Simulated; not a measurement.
# Lu2NiMoO6, a composed functional: a self-consistent calculation at fixed positions

Program: an electronic-structure code (development build), plane waves with its own PAW datasets. The cell is a known structure type with other elements put in, at an estimated volume. It was generated, and needn't be a real material.

## Input

Lengths are in Å, energies in eV and positions fractional. Keys for the starting density, mixing and convergence are left out.

```yaml
crystal:
  lattice:
    - [0.0, 3.82282, 3.82282]
    - [3.82282, 0.0, 3.82282]
    - [3.82282, 3.82282, 0.0]
  atoms:
    - { symbol: Lu, position: [0.25, 0.25, 0.25] }
    - { symbol: Lu, position: [0.75, 0.75, 0.75] }
    - { symbol: Ni, position: [0.0, 0.0, 0.0] }
    - { symbol: Mo, position: [0.5, 0.5, 0.5] }
    - { symbol: O, position: [0.7395, 0.2605, 0.2605] }
    - { symbol: O, position: [0.2605, 0.7395, 0.2605] }
    - { symbol: O, position: [0.2605, 0.7395, 0.7395] }
    - { symbol: O, position: [0.7395, 0.2605, 0.7395] }
    - { symbol: O, position: [0.2605, 0.2605, 0.7395] }
    - { symbol: O, position: [0.7395, 0.7395, 0.2605] }
kpoints:
  mp_grid: { grid: [4, 4, 4], shift: [0.0, 0.0, 0.0] }
magnetization:
  spin_polarized: false
scf:
  occupations: { method: gaussian, width: 0.0232 }
  lower_state_search: "off"
hamiltonian:
  pseudopotentials: { kind: paw }
  xc: { exchange: r2scan, correlation: pbe }
basis:
  ecutwfc: 500
```

## Result

- Free energy: -43710.1704 eV per cell, -4371.0170 eV per atom (its zero depends on the PAW datasets)
- Energy extrapolated to zero smearing: -43710.1683 eV per cell
- Valence electrons: 118
- k-points at the start of the run: 8
- Spin: not polarised

Electrons near each atom are the smooth valence density's integral over a sphere (radii in Å: Lu 1.40, Ni 1.38, Mo 1.40, O 0.95). The spheres may overlap, only waves up to 11 Å⁻¹ are summed, and the values aren't ionic charges.

| Atom | Electrons |
|---|---|
| Lu 1 | 22.55 |
| Lu 2 | 22.55 |
| Ni 3 | 18.33 |
| Mo 4 | 15.03 |
| O 5 | 5.86 |
| O 6 | 5.86 |
| O 7 | 5.86 |
| O 8 | 5.86 |
| O 9 | 5.86 |
| O 10 | 5.86 |

Long-wave Fourier components of the smooth valence density, as its integral over the cell times exp(-iG·r), in electrons:

| h k l | d, Å | Re | Im |
|---|---|---|---|
| 0 0 1 | 4.414 | 3.30 | 0.00 |
| 0 1 0 | 4.414 | 3.30 | 0.00 |
| 1 0 0 | 4.414 | 3.30 | 0.00 |
| 1 1 1 | 4.414 | 3.30 | 0.00 |
| 0 1 1 | 3.823 | -3.88 | 0.00 |
| 1 0 1 | 3.823 | -3.88 | 0.00 |
| 1 1 0 | 3.823 | -3.88 | 0.00 |
| 1 2 1 | 2.703 | 43.6 | 0.00 |
| 2 1 1 | 2.703 | 43.6 | 0.00 |
| 0 1 -1 | 2.703 | 43.6 | 0.00 |
| 1 0 -1 | 2.703 | 43.6 | 0.00 |
| 1 1 2 | 2.703 | 43.6 | 0.00 |
| 1 -1 0 | 2.703 | 43.6 | 0.00 |
| 0 1 2 | 2.305 | 6.70 | 0.00 |

This state isn't known to be the ground state.
